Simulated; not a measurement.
# Be4Pd4, revPBE: a self-consistent calculation at fixed positions

Program: an electronic-structure code (development build), plane waves with its own PAW datasets. The cell is strained, with displaced atoms. It was generated, and needn't be a real material.

## Input

Lengths are in Å, energies in eV and positions fractional. Keys for the starting density, mixing and convergence are left out.

```yaml
crystal:
  lattice:
    - [2.780041, 2.764492, -2.781411]
    - [-2.792877, 2.778008, 2.782092]
    - [2.775339, -0.006078, 2.770631]
  atoms:
    - { symbol: Be, position: [0.99041, 0.988725, 0.004554] }
    - { symbol: Be, position: [0.501462, 0.485619, 0.001114] }
    - { symbol: Be, position: [0.74163, 0.238288, 0.497545] }
    - { symbol: Be, position: [0.246453, 0.747528, 0.504026] }
    - { symbol: Pd, position: [0.250271, 0.245613, 0.511887] }
    - { symbol: Pd, position: [0.753905, 0.747993, 0.512423] }
    - { symbol: Pd, position: [0.498663, 0.002347, 0.989725] }
    - { symbol: Pd, position: [0.997215, 0.50474, 0.005573] }
kpoints:
  mp_grid: { grid: [4, 4, 5], shift: [0.0, 0.0, 0.5] }
magnetization:
  spin_polarized: false
scf:
  occupations: { method: fermi_dirac, width: 0.0836 }
  lower_state_search: "off"
hamiltonian:
  pseudopotentials: { kind: paw }
  xc: revpbe
basis:
  ecutwfc: 420
```

## Result

- Free energy: -28291.3324 eV per cell, -3536.4166 eV per atom (its zero depends on the PAW datasets)
- Energy extrapolated to zero smearing: -28291.2929 eV per cell
- Valence electrons: 80
- k-points at the start of the run: 42
- Spin: not polarised

Electrons near each atom are the smooth valence density's integral over a sphere (radii in Å: Be 1.31, Pd 1.40). The spheres may overlap, only waves up to 11 Å⁻¹ are summed, and the values aren't ionic charges.

| Atom | Electrons |
|---|---|
| Be 1 | 2.36 |
| Be 2 | 2.34 |
| Be 3 | 2.34 |
| Be 4 | 2.34 |
| Pd 5 | 17.68 |
| Pd 6 | 17.70 |
| Pd 7 | 17.70 |
| Pd 8 | 17.68 |

Long-wave Fourier components of the smooth valence density, as its integral over the cell times exp(-iG·r), in electrons:

| h k l | d, Å | Re | Im |
|---|---|---|---|
| 0 1 0 | 4.540 | 0.30 | 0.20 |
| 1 0 0 | 4.525 | 0.30 | 0.21 |
| 1 -1 0 | 3.937 | 0.00 | -2.01 |
| 0 0 1 | 3.922 | 0.04 | 2.50 |
| 0 1 -1 | 2.973 | -0.18 | -1.00 |
| 1 0 -1 | 2.966 | -0.23 | 1.31 |
| 0 1 1 | 2.962 | -0.26 | 1.31 |
| 1 0 1 | 2.961 | -0.23 | -0.99 |
| 1 -1 1 | 2.781 | -41.6 | 1.21 |
| 1 -1 -1 | 2.776 | -41.7 | -1.44 |
| 1 1 0 | 2.771 | -41.7 | 0.27 |
| 1 -2 0 | 2.375 | 0.03 | 0.39 |
| 2 -1 0 | 2.369 | 0.30 | -0.28 |
| 0 2 0 | 2.270 | -0.01 | -1.45 |

This state isn't known to be the ground state.
